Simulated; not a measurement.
# Cu4O8Cr4, PBE +U: a self-consistent calculation at fixed positions

Program: an electronic-structure code (development build), plane waves with its own PAW datasets. The cell matches entry 8104065 of the Crystallography Open Database, at 0.962 times its volume per atom.

## Input

Lengths are in Å, energies in eV and positions fractional. Keys for the starting density, mixing and convergence are left out.

```yaml
crystal:
  lattice:
    - [1.46785505, 2.54239997, 0.0]
    - [4.40356515, -2.54239997, 0.0]
    - [0.0, 0.0, 11.25322635]
  atoms:
    - { symbol: Cu, position: [0.0, 0.3333, 0.25], spin: 1.0 }
    - { symbol: Cu, position: [0.5, 0.8333, 0.25], spin: 1.0 }
    - { symbol: Cu, position: [0.49995, 0.16665, 0.75], spin: 1.0 }
    - { symbol: Cu, position: [0.99995, 0.66665, 0.75], spin: 1.0 }
    - { symbol: O, position: [0.0, 0.3333, 0.0881] }
    - { symbol: O, position: [0.5, 0.8333, 0.0881] }
    - { symbol: O, position: [0.49995, 0.16665, 0.5881] }
    - { symbol: O, position: [0.99995, 0.66665, 0.5881] }
    - { symbol: O, position: [0.0, 0.3333, 0.4119] }
    - { symbol: O, position: [0.5, 0.8333, 0.4119] }
    - { symbol: O, position: [5.0e-05, 0.66665, 0.9119] }
    - { symbol: O, position: [0.50005, 0.16665, 0.9119] }
    - { symbol: Cr, position: [0.0, 0.0, 0.0], spin: 3.0 }
    - { symbol: Cr, position: [0.5, 0.5, 0.0], spin: 3.0 }
    - { symbol: Cr, position: [0.0, 0.0, 0.5], spin: 3.0 }
    - { symbol: Cr, position: [0.5, 0.5, 0.5], spin: 3.0 }
kpoints:
  mp_grid: { grid: [6, 4, 2], shift: [0.0, 0.5, 0.5] }
magnetization:
  spin_polarized: true
scf:
  occupations: { method: fermi_dirac, width: 0.1007 }
hamiltonian:
  pseudopotentials: { kind: paw }
  xc: pbe
  hubbard:
    projectors: all-electron-ortho-atomic
    sites:
      - { species: Cr, l: d, u: 7.65, j: 0.62 }
      - { species: Cu, l: d, u: 3.65, j: 0.66 }
basis:
  ecutwfc: 420
```

## Result

- Free energy: -44537.6353 eV per cell, -2783.6022 eV per atom (its zero depends on the PAW datasets)
- Energy extrapolated to zero smearing: -44537.6353 eV per cell
- Valence electrons: 180
- k-points at the start of the run: 24
- Spin: collinear
- Total spin moment of the cell: about 12.0 μB

Electrons near each atom are the smooth valence density's integral over a sphere (radii in Å: Cu 1.40, O 0.95, Cr 1.40). The spheres may overlap, only waves up to 11 Å⁻¹ are summed, and the values aren't ionic charges. The spin moments are the program's own, from other spheres that don't overlap.

| Atom | Electrons | Spin moment, μB |
|---|---|---|
| Cu 1 | 19.12 | 0.00 |
| Cu 2 | 19.12 | 0.00 |
| Cu 3 | 19.12 | 0.00 |
| Cu 4 | 19.12 | 0.00 |
| O 5 | 5.85 | -0.03 |
| O 6 | 5.85 | -0.03 |
| O 7 | 5.85 | -0.03 |
| O 8 | 5.85 | -0.03 |
| O 9 | 5.85 | -0.03 |
| O 10 | 5.85 | -0.03 |
| O 11 | 5.85 | -0.03 |
| O 12 | 5.85 | -0.03 |
| Cr 13 | 14.30 | 2.45 |
| Cr 14 | 14.30 | 2.45 |
| Cr 15 | 14.30 | 2.45 |
| Cr 16 | 14.30 | 2.45 |

Long-wave Fourier components of the smooth valence density, as its integral over the cell times exp(-iG·r), in electrons:

| h k l | d, Å | Re | Im |
|---|---|---|---|
| 0 0 2 | 5.627 | -1.36 | 0.00 |
| 0 0 4 | 2.813 | 71.6 | 0.00 |
| 1 -1 0 | 2.542 | -9.69 | 0.00 |
| 0 2 0 | 2.542 | -9.71 | -0.01 |
| 1 1 0 | 2.542 | -9.70 | -0.01 |
| 1 -1 1 | 2.480 | 59.8 | 0.00 |
| 1 -1 -1 | 2.480 | -59.8 | 0.00 |
| 0 2 1 | 2.480 | 59.8 | 0.02 |
| 0 2 -1 | 2.480 | -59.8 | -0.02 |
| 1 1 1 | 2.480 | -59.8 | -0.01 |
| 1 1 -1 | 2.480 | 59.8 | 0.02 |
| 1 -1 2 | 2.317 | 49.3 | 0.00 |
| 1 -1 -2 | 2.317 | 49.3 | 0.00 |
| 0 2 2 | 2.317 | 49.3 | 0.01 |

This state isn't known to be the ground state.
